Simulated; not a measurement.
# ScGa3, PBE: a self-consistent calculation at fixed positions

Program: an electronic-structure code (development build), plane waves with its own PAW datasets. The cell is a known structure type with other elements put in, then strained and with its atoms displaced. It was generated, and needn't be a real material.

## Input

Lengths are in Å, energies in eV and positions fractional. Keys for the starting density, mixing and convergence are left out.

```yaml
crystal:
  lattice:
    - [4.062756, -0.009014, -0.012794]
    - [-0.009014, 4.092384, 0.019312]
    - [-0.012794, 0.019312, 4.103696]
  atoms:
    - { symbol: Sc, position: [0.985484, 0.032081, 0.980123] }
    - { symbol: Ga, position: [0.028653, 0.490915, 0.494339] }
    - { symbol: Ga, position: [0.467497, 0.026017, 0.463911] }
    - { symbol: Ga, position: [0.496903, 0.500762, 0.943993] }
kpoints:
  mp_grid: { grid: [5, 5, 5], shift: [0.0, 0.5, 0.0] }
magnetization:
  spin_polarized: false
scf:
  occupations: { method: fermi_dirac, width: 0.0121 }
  lower_state_search: "off"
hamiltonian:
  pseudopotentials: { kind: paw }
  xc: pbe
basis:
  ecutwfc: 420
```

## Result

- Free energy: -13486.6024 eV per cell, -3371.6506 eV per atom (its zero depends on the PAW datasets)
- Energy extrapolated to zero smearing: -13486.6019 eV per cell
- Valence electrons: 50
- k-points at the start of the run: 63
- Spin: not polarised

Electrons near each atom are the smooth valence density's integral over a sphere (radii in Å: Sc 1.40, Ga 1.40). The spheres may overlap, only waves up to 11 Å⁻¹ are summed, and the values aren't ionic charges.

| Atom | Electrons |
|---|---|
| Sc 1 | 9.65 |
| Ga 2 | 12.13 |
| Ga 3 | 12.10 |
| Ga 4 | 12.09 |

Long-wave Fourier components of the smooth valence density, as its integral over the cell times exp(-iG·r), in electrons:

| h k l | d, Å | Re | Im |
|---|---|---|---|
| 0 0 1 | 4.104 | -2.97 | 1.86 |
| 0 1 0 | 4.092 | -2.83 | -3.86 |
| 1 0 0 | 4.063 | -2.52 | -3.46 |
| 0 1 1 | 2.911 | -2.32 | -3.27 |
| 1 0 -1 | 2.896 | -2.12 | 4.41 |
| 1 -1 0 | 2.889 | -2.23 | 0.88 |
| 0 1 -1 | 2.884 | -1.93 | 4.72 |
| 1 0 1 | 2.878 | -3.08 | 3.07 |
| 1 1 0 | 2.877 | -2.79 | 0.16 |
| 1 -1 -1 | 2.375 | 27.7 | -2.70 |
| 1 1 1 | 2.358 | 27.5 | 4.25 |
| 1 1 -1 | 2.353 | 27.5 | -6.41 |
| 1 -1 1 | 2.350 | 25.8 | 7.66 |
| 0 0 2 | 2.052 | 22.8 | 9.21 |

This state isn't known to be the ground state.
